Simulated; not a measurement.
# Bi2Cd2I2Se4, r2SCAN0: a self-consistent calculation at fixed positions

Program: an electronic-structure code (development build), plane waves with its own PAW datasets. The cell is strained, with displaced atoms. It was generated, and needn't be a real material.

## Input

Lengths are in Å, energies in eV and positions fractional. Keys for the starting density, mixing and convergence are left out.

```yaml
crystal:
  lattice:
    - [0.00474, 4.165698, 0.020355]
    - [6.913425, -2.075127, 0.016671]
    - [0.118461, -0.049312, -10.226572]
  atoms:
    - { symbol: Bi, position: [0.263208, 0.548588, 0.314617] }
    - { symbol: Bi, position: [0.698702, 0.427849, 0.686798] }
    - { symbol: Cd, position: [0.964681, 0.960563, 0.519341] }
    - { symbol: Cd, position: [0.0205, 0.999631, 0.008498] }
    - { symbol: I, position: [0.33376, 0.701992, 0.940259] }
    - { symbol: I, position: [0.644067, 0.287883, 0.060926] }
    - { symbol: Se, position: [0.877202, 0.834034, 0.229695] }
    - { symbol: Se, position: [0.076328, 0.158233, 0.766239] }
    - { symbol: Se, position: [0.338874, 0.709832, 0.557262] }
    - { symbol: Se, position: [0.596964, 0.274064, 0.432623] }
kpoints:
  mp_grid: { grid: [3, 2, 1], shift: [0, 0, 0] }
magnetization:
  spin_polarized: false
scf:
  occupations: { method: fermi_dirac }
hamiltonian:
  pseudopotentials: { kind: paw }
  xc: r2scan0
basis:
  ecutwfc: 500
```

## Result

The hybrid ran on the mesh above. Its free energy and density were then corrected to a 5×3×2 mesh, by adding the change that an r2SCAN run showed between the two meshes.

- Free energy: -78323.6834 eV per cell, -7832.3683 eV per atom (its zero depends on the PAW datasets)
- Valence electrons: 168
- k-points at the start of the run: 4
- Spin: not polarised

Electrons near each atom are the smooth valence density's integral over a sphere (radii in Å: Bi 1.40, Cd 1.40, I 1.40, Se 1.40). The spheres may overlap, only waves up to 11 Å⁻¹ are summed, and the values aren't ionic charges.

| Atom | Electrons |
|---|---|
| Bi 1 | 12.57 |
| Bi 2 | 12.56 |
| Cd 3 | 18.51 |
| Cd 4 | 18.67 |
| I 5 | 15.13 |
| I 6 | 15.15 |
| Se 7 | 14.99 |
| Se 8 | 14.98 |
| Se 9 | 15.06 |
| Se 10 | 14.95 |

Long-wave Fourier components of the smooth valence density, as its integral over the cell times exp(-iG·r), in electrons:

| h k l | d, Å | Re | Im |
|---|---|---|---|
| 0 0 1 | 10.227 | -5.63 | 0.33 |
| 0 1 0 | 6.916 | 13.6 | 2.61 |
| 0 1 1 | 5.749 | 20.0 | -1.89 |
| 0 1 -1 | 5.708 | -1.64 | -5.07 |
| 0 0 2 | 5.113 | 30.4 | -5.33 |
| 0 1 2 | 4.127 | 23.3 | -0.47 |
| 0 1 -2 | 4.096 | 20.4 | 11.4 |
| 1 0 0 | 3.991 | 16.1 | -0.52 |
| 1 -1 0 | 3.986 | 20.4 | -2.57 |
| 1 -1 -1 | 3.728 | 8.98 | 0.04 |
| 1 0 -1 | 3.727 | -3.68 | -5.46 |
| 1 0 1 | 3.709 | 17.5 | 1.41 |
| 1 -1 1 | 3.700 | -4.23 | -0.47 |
| 0 2 0 | 3.458 | -11.6 | 5.00 |

This state isn't known to be the ground state.
